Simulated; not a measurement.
# Ga2Na2As4K4, RPBE: a self-consistent calculation at fixed positions

Program: an electronic-structure code (development build), plane waves with its own PAW datasets. The cell matches entry 8104487 of the Crystallography Open Database, at 1.004 times its volume per atom.

## Input

Lengths are in Å, energies in eV and positions fractional. Keys for the starting density, mixing and convergence are left out.

```yaml
crystal:
  lattice:
    - [0.0, 0.0, 6.58128]
    - [6.740967, 0.0, 0.0]
    - [3.370483, 7.413101, -3.29064]
  atoms:
    - { symbol: Ga, position: [0.75, 0.5, 0.0] }
    - { symbol: Ga, position: [0.25, 0.5, 0.0] }
    - { symbol: Na, position: [0.25, 0.0, 0.0] }
    - { symbol: Na, position: [0.75, 0.0, 0.0] }
    - { symbol: As, position: [0.59463, 0.60684, 0.18926] }
    - { symbol: As, position: [0.40537, 0.39316, 0.81074] }
    - { symbol: As, position: [0.90537, 0.7961, 0.81074] }
    - { symbol: As, position: [0.09463, 0.2039, 0.18926] }
    - { symbol: K, position: [0.82584, 0.41583, 0.65168] }
    - { symbol: K, position: [0.17416, 0.58417, 0.34832] }
    - { symbol: K, position: [0.67416, 0.06751, 0.34832] }
    - { symbol: K, position: [0.32584, 0.93249, 0.65168] }
kpoints:
  mp_grid: { grid: [3, 3, 3], shift: [0.0, 0.0, 0.5] }
magnetization:
  spin_polarized: false
scf:
  occupations: { method: fermi_dirac }
  lower_state_search: "off"
hamiltonian:
  pseudopotentials: { kind: paw }
  xc: rpbe
basis:
  ecutwfc: 420
```

## Result

- Free energy: -36177.4408 eV per cell, -3014.7867 eV per atom (its zero depends on the PAW datasets)
- Energy extrapolated to zero smearing: -36177.4402 eV per cell
- Valence electrons: 140
- k-points at the start of the run: 8
- Spin: not polarised

Electrons near each atom are the smooth valence density's integral over a sphere (radii in Å: Ga 1.40, Na 1.40, As 1.40, K 1.40). The spheres may overlap, only waves up to 11 Å⁻¹ are summed, and the values aren't ionic charges.

| Atom | Electrons |
|---|---|
| Ga 1 | 12.03 |
| Ga 2 | 12.03 |
| Na 3 | 8.33 |
| Na 4 | 8.33 |
| As 5 | 14.12 |
| As 6 | 14.12 |
| As 7 | 14.12 |
| As 8 | 14.12 |
| K 9 | 7.84 |
| K 10 | 7.84 |
| K 11 | 7.84 |
| K 12 | 7.84 |

Long-wave Fourier components of the smooth valence density, as its integral over the cell times exp(-iG·r), in electrons:

| h k l | d, Å | Re | Im |
|---|---|---|---|
| 0 0 1 | 7.413 | 43.6 | 0.00 |
| 0 1 0 | 6.136 | -19.9 | 0.00 |
| 0 1 1 | 6.136 | -19.9 | 0.00 |
| 0 1 2 | 3.986 | -3.85 | 0.00 |
| 0 1 -1 | 3.986 | -3.85 | 0.00 |
| 1 1 1 | 3.975 | -22.0 | 0.00 |
| 1 1 -1 | 3.975 | 22.0 | 0.00 |
| 1 -1 0 | 3.975 | 22.0 | 0.00 |
| 1 -1 -2 | 3.975 | -22.0 | 0.00 |
| 0 0 2 | 3.707 | -6.69 | 0.00 |
| 0 2 1 | 3.370 | -24.7 | 0.00 |
| 2 0 -1 | 3.291 | 32.3 | 0.00 |
| 0 2 0 | 3.068 | 31.1 | 0.00 |
| 0 2 2 | 3.068 | 31.1 | 0.00 |

This state isn't known to be the ground state.
